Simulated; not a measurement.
# Si4La2, PBE: a self-consistent calculation at fixed positions

Program: an electronic-structure code (development build), plane waves with its own PAW datasets. The cell matches entry 1537880 of the Crystallography Open Database, at 0.998 times its volume per atom.

## Input

Lengths are in Å, energies in eV and positions fractional. Keys for the starting density, mixing and convergence are left out.

```yaml
crystal:
  lattice:
    - [0.0, 4.27844, 0.0]
    - [4.27844, 0.0, 0.0]
    - [2.13922, 2.13922, -6.870889]
  atoms:
    - { symbol: Si, position: [0.416, 0.416, 0.168] }
    - { symbol: Si, position: [0.166, 0.666, 0.668] }
    - { symbol: Si, position: [0.334, 0.834, 0.332] }
    - { symbol: Si, position: [0.584, 0.584, 0.832] }
    - { symbol: La, position: [0.0, 0.0, 0.0] }
    - { symbol: La, position: [0.75, 0.25, 0.5] }
kpoints:
  mp_grid: { grid: [5, 5, 3], shift: [0.5, 0.5, 0.5] }
magnetization:
  spin_polarized: false
scf:
  occupations: { method: cold, width: 0.0266 }
  lower_state_search: "off"
hamiltonian:
  pseudopotentials: { kind: paw }
  xc: pbe
basis:
  ecutwfc: 420
```

## Result

- Free energy: -15047.3334 eV per cell, -2507.8889 eV per atom (its zero depends on the PAW datasets)
- Energy extrapolated to zero smearing: -15047.3331 eV per cell
- Valence electrons: 38
- k-points at the start of the run: 24
- Spin: not polarised

Electrons near each atom are the smooth valence density's integral over a sphere (radii in Å: Si 1.40, La 1.40). The spheres may overlap, only waves up to 11 Å⁻¹ are summed, and the values aren't ionic charges.

| Atom | Electrons |
|---|---|
| Si 1 | 3.57 |
| Si 2 | 3.57 |
| Si 3 | 3.57 |
| Si 4 | 3.57 |
| La 5 | 8.28 |
| La 6 | 8.28 |

Long-wave Fourier components of the smooth valence density, as its integral over the cell times exp(-iG·r), in electrons:

| h k l | d, Å | Re | Im |
|---|---|---|---|
| 0 1 0 | 4.085 | 2.60 | -2.60 |
| 0 1 1 | 4.085 | 2.60 | 2.60 |
| 1 0 0 | 4.085 | 2.60 | 2.60 |
| 1 0 1 | 4.085 | 2.60 | -2.60 |
| 0 0 2 | 3.435 | 6.68 | 0.00 |
| 0 1 2 | 3.127 | 4.28 | -4.28 |
| 0 1 -1 | 3.127 | 4.28 | 4.28 |
| 1 0 2 | 3.127 | 4.28 | 4.28 |
| 1 0 -1 | 3.127 | 4.28 | -4.28 |
| 1 1 0 | 2.769 | 8.45 | 0.00 |
| 1 1 2 | 2.769 | 8.45 | 0.00 |
| 1 -1 1 | 2.769 | 8.46 | 0.00 |
| 1 -1 -1 | 2.769 | 8.46 | 0.00 |
| 0 1 3 | 2.312 | 2.84 | 2.84 |

This state isn't known to be the ground state.
